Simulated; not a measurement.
# OH2, PBE: a self-consistent calculation at fixed positions

Program: an electronic-structure code (development build), plane waves with its own PAW datasets. The system is an isolated atom, molecule or cluster in a periodic box.

## Input

Lengths are in Å, energies in eV and positions fractional. Keys for the starting density, mixing and convergence are left out.

```yaml
crystal:
  lattice:
    - [9.393839, 0.0, 0.0]
    - [0.0, 9.581011, 0.0]
    - [0.0, 0.0, 10.116356]
  atoms:
    - { symbol: O, position: [0.52834533, 0.461818096, 0.537159913] }
    - { symbol: H, position: [0.529946236, 0.460870924, 0.436482186] }
    - { symbol: H, position: [0.470053764, 0.539129076, 0.563517814] }
kpoints:
  mp_grid: { grid: [1, 1, 1], shift: [0.0, 0.0, 0.0] }
magnetization:
  spin_polarized: false
scf:
  occupations: { method: fermi_dirac, width: 0.0144 }
  lower_state_search: "off"
hamiltonian:
  pseudopotentials: { kind: paw }
  xc: pbe
basis:
  ecutwfc: 420
```

## Result

- Free energy: -599.1590 eV per cell, -199.7197 eV per atom (its zero depends on the PAW datasets)
- Energy extrapolated to zero smearing: -599.1590 eV per cell
- Valence electrons: 8
- k-points at the start of the run: 1
- Spin: not polarised

Electrons near each atom are the smooth valence density's integral over a sphere (radii in Å: O 0.95, H 0.66). The spheres may overlap, only waves up to 11 Å⁻¹ are summed, and the values aren't ionic charges.

| Atom | Electrons |
|---|---|
| O 1 | 5.91 |
| H 2 | 0.93 |
| H 3 | 1.07 |

Long-wave Fourier components of the smooth valence density, as its integral over the cell times exp(-iG·r), in electrons:

| h k l | d, Å | Re | Im |
|---|---|---|---|
| 0 0 1 | 10.116 | -7.46 | 1.48 |
| 0 1 0 | 9.581 | -7.46 | -1.51 |
| 1 0 0 | 9.394 | -7.54 | 1.12 |
| 0 1 1 | 6.956 | 7.21 | 0.04 |
| 0 1 -1 | 6.956 | 6.73 | 2.80 |
| 1 0 1 | 6.884 | 6.86 | -2.45 |
| 1 0 -1 | 6.884 | 7.22 | 0.34 |
| 1 1 0 | 6.708 | 7.32 | 0.38 |
| 1 -1 0 | 6.708 | 6.76 | -2.49 |
| 1 1 1 | 5.590 | -6.90 | 1.00 |
| 1 1 -1 | 5.590 | -6.78 | -1.71 |
| 1 -1 1 | 5.590 | -5.92 | 3.58 |
| 1 -1 -1 | 5.590 | -6.71 | 1.09 |
| 0 0 2 | 5.058 | 6.05 | -2.60 |

This state isn't known to be the ground state.
